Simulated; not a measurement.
# Cd2, a composed functional: a self-consistent calculation at fixed positions

Program: an electronic-structure code (development build), plane waves with its own PAW datasets. The cell is a known structure type with other elements put in, then strained and with its atoms displaced. It was generated, and needn't be a real material.

## Input

Lengths are in Å, energies in eV and positions fractional. Keys for the starting density, mixing and convergence are left out.

```yaml
crystal:
  lattice:
    - [4.160001, -0.092712, 0.061681]
    - [-2.160292, 3.59544, -0.026353]
    - [-2.052963, 1.233904, 3.521169]
  atoms:
    - { symbol: Cd, position: [0.263314, 0.796806, 0.663572] }
    - { symbol: Cd, position: [0.746211, 0.14558, 0.342244] }
kpoints:
  mp_grid: { grid: [3, 3, 3], shift: [0, 0, 0] }
magnetization:
  spin_polarized: false
scf:
  occupations: { method: fermi_dirac }
hamiltonian:
  pseudopotentials: { kind: paw }
  xc: { preset: r2scan0, exx: 0.187 }
basis:
  ecutwfc: 500
```

## Result

The hybrid ran on the mesh above. Its free energy and density were then corrected to a 5×5×5 mesh, by adding the change that an r2SCAN run showed between the two meshes.

- Free energy: -16534.5941 eV per cell, -8267.2971 eV per atom (its zero depends on the PAW datasets)
- Valence electrons: 40
- k-points at the start of the run: 14
- Spin: not polarised

Electrons near each atom are the smooth valence density's integral over a sphere (radii in Å: Cd 1.40). The spheres may overlap, only waves up to 11 Å⁻¹ are summed, and the values aren't ionic charges.

| Atom | Electrons |
|---|---|
| Cd 1 | 18.88 |
| Cd 2 | 18.88 |

Long-wave Fourier components of the smooth valence density, as its integral over the cell times exp(-iG·r), in electrons:

| h k l | d, Å | Re | Im |
|---|---|---|---|
| 0 0 1 | 3.549 | -15.9 | 0.29 |
| 1 -1 -1 | 3.433 | 4.02 | -0.78 |
| 1 0 0 | 3.367 | -1.55 | 0.05 |
| 0 1 0 | 3.361 | 13.0 | 2.38 |
| 1 -1 0 | 3.050 | -24.2 | 5.19 |
| 0 1 1 | 2.956 | -26.2 | -4.31 |
| 1 0 -1 | 2.898 | -21.3 | 0.25 |
| 1 0 1 | 2.151 | 17.6 | -0.85 |
| 1 -1 -2 | 2.128 | 15.0 | -2.64 |
| 0 1 -1 | 2.125 | 9.89 | 2.00 |
| 1 -2 -1 | 2.096 | 17.2 | -6.75 |
| 2 -1 -1 | 2.078 | 18.5 | -4.19 |
| 1 1 0 | 2.016 | 16.0 | 2.43 |
| 1 -1 1 | 1.860 | 13.7 | -3.19 |

This state isn't known to be the ground state.
